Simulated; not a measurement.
# W4Al4B4, a composed functional: a self-consistent calculation at fixed positions

Program: an electronic-structure code (development build), plane waves with its own PAW datasets. The cell is a slab in vacuum. It was generated, and needn't be a real material.

## Input

Lengths are in Å, energies in eV and positions fractional. Keys for the starting density, mixing and convergence are left out.

```yaml
crystal:
  lattice:
    - [3.055104, 0.0, 0.0]
    - [-0.047072, -2.950597, 0.0]
    - [0.0, 0.0, 29.68529138]
  atoms:
    - { symbol: W, position: [0.160778, 0.721523, 0.42422379] }
    - { symbol: W, position: [0.514547, 0.757324, 0.65652266] }
    - { symbol: W, position: [0.161838, 0.263725, 0.33477436] }
    - { symbol: W, position: [0.53077, 0.193384, 0.57105006] }
    - { symbol: Al, position: [0.62371, 0.282619, 0.47431003] }
    - { symbol: Al, position: [0.97643, 0.241475, 0.71366291] }
    - { symbol: Al, position: [0.756016, 0.732418, 0.28633709] }
    - { symbol: Al, position: [0.0851, 0.792914, 0.51905453] }
    - { symbol: B, position: [0.67158, 0.267547, 0.39707595] }
    - { symbol: B, position: [0.984355, 0.210802, 0.63278115] }
    - { symbol: B, position: [0.674067, 0.809141, 0.36111513] }
    - { symbol: B, position: [0.018657, 0.773557, 0.59814885] }
kpoints:
  mp_grid: { grid: [6, 6, 1], shift: [0.5, 0.5, 0.0] }
magnetization:
  spin_polarized: false
scf:
  occupations: { method: fermi_dirac }
  lower_state_search: "off"
hamiltonian:
  pseudopotentials: { kind: paw }
  xc: { exchange: { rpw86: 0.31, slater: 0.69 }, correlation: pbe }
efield:
  axis: 3
  dipole_correction: true
basis:
  ecutwfc: 420
```

## Result

- Free energy: -43348.1034 eV per cell, -3612.3420 eV per atom (its zero depends on the PAW datasets)
- Energy extrapolated to zero smearing: -43348.0101 eV per cell
- Valence electrons: 80
- k-points at the start of the run: 18
- Spin: not polarised

Electrons near each atom are the smooth valence density's integral over a sphere (radii in Å: W 1.40, Al 1.40, B 1.15). The spheres may overlap, only waves up to 11 Å⁻¹ are summed, and the values aren't ionic charges.

| Atom | Electrons |
|---|---|
| W 1 | 13.08 |
| W 2 | 13.06 |
| W 3 | 13.12 |
| W 4 | 13.14 |
| Al 5 | 3.04 |
| Al 6 | 2.17 |
| Al 7 | 2.57 |
| Al 8 | 3.02 |
| B 9 | 3.53 |
| B 10 | 3.66 |
| B 11 | 3.53 |
| B 12 | 3.67 |

Long-wave Fourier components of the smooth valence density, as its integral over the cell times exp(-iG·r), in electrons:

| h k l | d, Å | Re | Im |
|---|---|---|---|
| 0 0 1 | 29.685 | -55.6 | -1.04 |
| 0 0 2 | 14.843 | 5.94 | 0.11 |
| 0 0 3 | 9.895 | 26.1 | 1.98 |
| 0 0 4 | 7.421 | -24.7 | -2.46 |
| 0 0 5 | 5.937 | 8.10 | 0.34 |
| 0 0 6 | 4.947 | 0.73 | 1.92 |
| 0 0 7 | 4.241 | 4.57 | -1.26 |
| 0 0 8 | 3.711 | -15.1 | -2.02 |
| 0 0 9 | 3.298 | 18.8 | 4.45 |
| 1 0 0 | 3.055 | -4.76 | -7.49 |
| 1 0 1 | 3.039 | -3.59 | -6.20 |
| 1 0 -1 | 3.039 | 11.3 | 16.5 |
| 1 0 2 | 2.992 | 8.06 | 14.3 |
| 1 0 -2 | 2.992 | -10.9 | -14.9 |

This state isn't known to be the ground state.
